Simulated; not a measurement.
# Cu2FeC6N6, PBE: a self-consistent calculation at fixed positions

Program: an electronic-structure code (development build), plane waves with its own PAW datasets. The cell is a crystal's, with a point defect. It was generated, and needn't be a real material.

## Input

Lengths are in Å, energies in eV and positions fractional. Keys for the starting density, mixing and convergence are left out.

```yaml
crystal:
  lattice:
    - [0.000769, 4.921002, 5.011179]
    - [4.965207, -0.038141, 5.050089]
    - [5.188751, 5.183455, -0.261685]
  atoms:
    - { symbol: Cu, position: [0.501415, 0.498377, 0.495848] }
    - { symbol: Cu, position: [0.262173, 0.251982, 0.247622] }
    - { symbol: Fe, position: [0.003889, 0.993885, 0.008858] }
    - { symbol: C, position: [0.815394, 0.181264, 0.188786] }
    - { symbol: C, position: [0.802235, 0.188836, 0.817137] }
    - { symbol: C, position: [0.185969, 0.820431, 0.804226] }
    - { symbol: "N", position: [0.187079, 0.816969, 0.196299] }
    - { symbol: C, position: [0.800994, 0.809539, 0.195481] }
    - { symbol: C, position: [0.197294, 0.193046, 0.819763] }
    - { symbol: C, position: [0.691897, 0.310236, 0.302903] }
    - { symbol: "N", position: [0.699961, 0.301566, 0.680849] }
    - { symbol: "N", position: [0.315149, 0.694354, 0.691608] }
    - { symbol: "N", position: [0.311769, 0.696707, 0.319067] }
    - { symbol: "N", position: [0.696676, 0.687187, 0.300914] }
    - { symbol: "N", position: [0.305132, 0.31266, 0.689763] }
kpoints:
  mp_grid: { grid: [3, 3, 3], shift: [0.5, 0.5, 0.0] }
magnetization:
  spin_polarized: false
scf:
  occupations: { method: fermi_dirac }
  lower_state_search: "off"
hamiltonian:
  pseudopotentials: { kind: paw }
  xc: pbe
basis:
  ecutwfc: 420
```

## Result

- Free energy: -21526.1845 eV per cell, -1435.0790 eV per atom (its zero depends on the PAW datasets)
- Energy extrapolated to zero smearing: -21526.0528 eV per cell
- Valence electrons: 108
- k-points at the start of the run: 14
- Spin: not polarised

Electrons near each atom are the smooth valence density's integral over a sphere (radii in Å: Cu 1.40, Fe 1.40, C 1.06, N 1.02). The spheres may overlap, only waves up to 11 Å⁻¹ are summed, and the values aren't ionic charges.

| Atom | Electrons |
|---|---|
| Cu 1 | 19.66 |
| Cu 2 | 17.67 |
| Fe 3 | 16.99 |
| C 4 | 4.28 |
| C 5 | 4.32 |
| C 6 | 4.42 |
| N 7 | 5.15 |
| C 8 | 4.54 |
| C 9 | 4.45 |
| C 10 | 4.19 |
| N 11 | 5.20 |
| N 12 | 5.22 |
| N 13 | 5.18 |
| N 14 | 5.32 |
| N 15 | 5.28 |

Long-wave Fourier components of the smooth valence density, as its integral over the cell times exp(-iG·r), in electrons:

| h k l | d, Å | Re | Im |
|---|---|---|---|
| 0 0 1 | 6.179 | -4.41 | -18.9 |
| 0 1 0 | 5.829 | -3.95 | -15.3 |
| 1 1 1 | 5.776 | -4.30 | 16.1 |
| 1 0 0 | 5.770 | -5.71 | -18.7 |
| 1 1 0 | 5.151 | 33.1 | 1.22 |
| 0 1 1 | 5.070 | 34.7 | -1.01 |
| 1 0 1 | 5.061 | 31.9 | -0.30 |
| 0 1 -1 | 3.718 | 36.4 | 0.83 |
| 1 0 -1 | 3.691 | 38.8 | -0.38 |
| 1 1 2 | 3.660 | 38.0 | -2.52 |
| 1 2 1 | 3.541 | 38.5 | -1.79 |
| 2 1 1 | 3.511 | 35.0 | -3.44 |
| 1 -1 0 | 3.508 | 37.4 | -1.98 |
| 1 1 -1 | 3.198 | -3.64 | -13.9 |

This state isn't known to be the ground state.
